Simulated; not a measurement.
# PbTe4SnK2, r2SCAN: a self-consistent calculation at fixed positions

Program: an electronic-structure code (development build), plane waves with its own PAW datasets. The cell is a known structure type with other elements put in, at an estimated volume. It was generated, and needn't be a real material.

## Input

Lengths are in Å, energies in eV and positions fractional. Keys for the starting density, mixing and convergence are left out.

```yaml
crystal:
  lattice:
    - [-4.295922, 4.295922, 3.603458]
    - [4.295922, -4.295922, 3.603458]
    - [4.295922, 4.295922, -3.603458]
  atoms:
    - { symbol: Pb, position: [0.0, 0.0, 0.0] }
    - { symbol: Te, position: [0.4297, 0.4297, 0.3422] }
    - { symbol: Te, position: [0.5703, 0.9125, 0.0] }
    - { symbol: Te, position: [0.0875, 0.0875, 0.6578] }
    - { symbol: Te, position: [0.9125, 0.5703, 0.0] }
    - { symbol: Sn, position: [0.5, 0.5, 0.0] }
    - { symbol: K, position: [0.0, 0.5, 0.5] }
    - { symbol: K, position: [0.5, 0.0, 0.5] }
kpoints:
  mp_grid: { grid: [3, 3, 3], shift: [0.5, 0.5, 0.5] }
magnetization:
  spin_polarized: false
scf:
  occupations: { method: fermi_dirac, width: 0.0699 }
  lower_state_search: "off"
hamiltonian:
  pseudopotentials: { kind: paw }
  xc: r2scan
basis:
  ecutwfc: 500
```

## Result

- Free energy: -49028.0954 eV per cell, -6128.5119 eV per atom (its zero depends on the PAW datasets)
- Energy extrapolated to zero smearing: -49028.0756 eV per cell
- Valence electrons: 110
- k-points at the start of the run: 6
- Spin: not polarised

Electrons near each atom are the smooth valence density's integral over a sphere (radii in Å: Pb 1.40, Te 1.40, Sn 1.40, K 1.40). The spheres may overlap, only waves up to 11 Å⁻¹ are summed, and the values aren't ionic charges.

| Atom | Electrons |
|---|---|
| Pb 1 | 12.20 |
| Te 2 | 14.21 |
| Te 3 | 14.21 |
| Te 4 | 14.21 |
| Te 5 | 14.21 |
| Sn 6 | 12.35 |
| K 7 | 7.82 |
| K 8 | 7.82 |

Long-wave Fourier components of the smooth valence density, as its integral over the cell times exp(-iG·r), in electrons:

| h k l | d, Å | Re | Im |
|---|---|---|---|
| 0 0 1 | 6.075 | 21.1 | 0.00 |
| 1 -1 0 | 6.075 | 21.1 | 0.00 |
| 0 1 0 | 5.522 | -1.62 | 0.00 |
| 0 1 -1 | 5.522 | -1.62 | 0.00 |
| 1 0 0 | 5.522 | -1.62 | 0.00 |
| 1 0 -1 | 5.522 | -1.62 | 0.00 |
| 1 -1 1 | 4.296 | 6.63 | 0.00 |
| 1 -1 -1 | 4.296 | 6.63 | 0.00 |
| 1 1 -1 | 3.603 | -13.6 | 0.00 |
| 2 -1 -1 | 3.391 | 0.07 | -30.6 |
| 0 1 1 | 3.391 | 0.07 | 30.6 |
| 0 1 -2 | 3.391 | 0.07 | 30.6 |
| 1 0 -2 | 3.391 | 0.07 | 30.6 |
| 1 -2 0 | 3.391 | 0.07 | 30.6 |

This state isn't known to be the ground state.
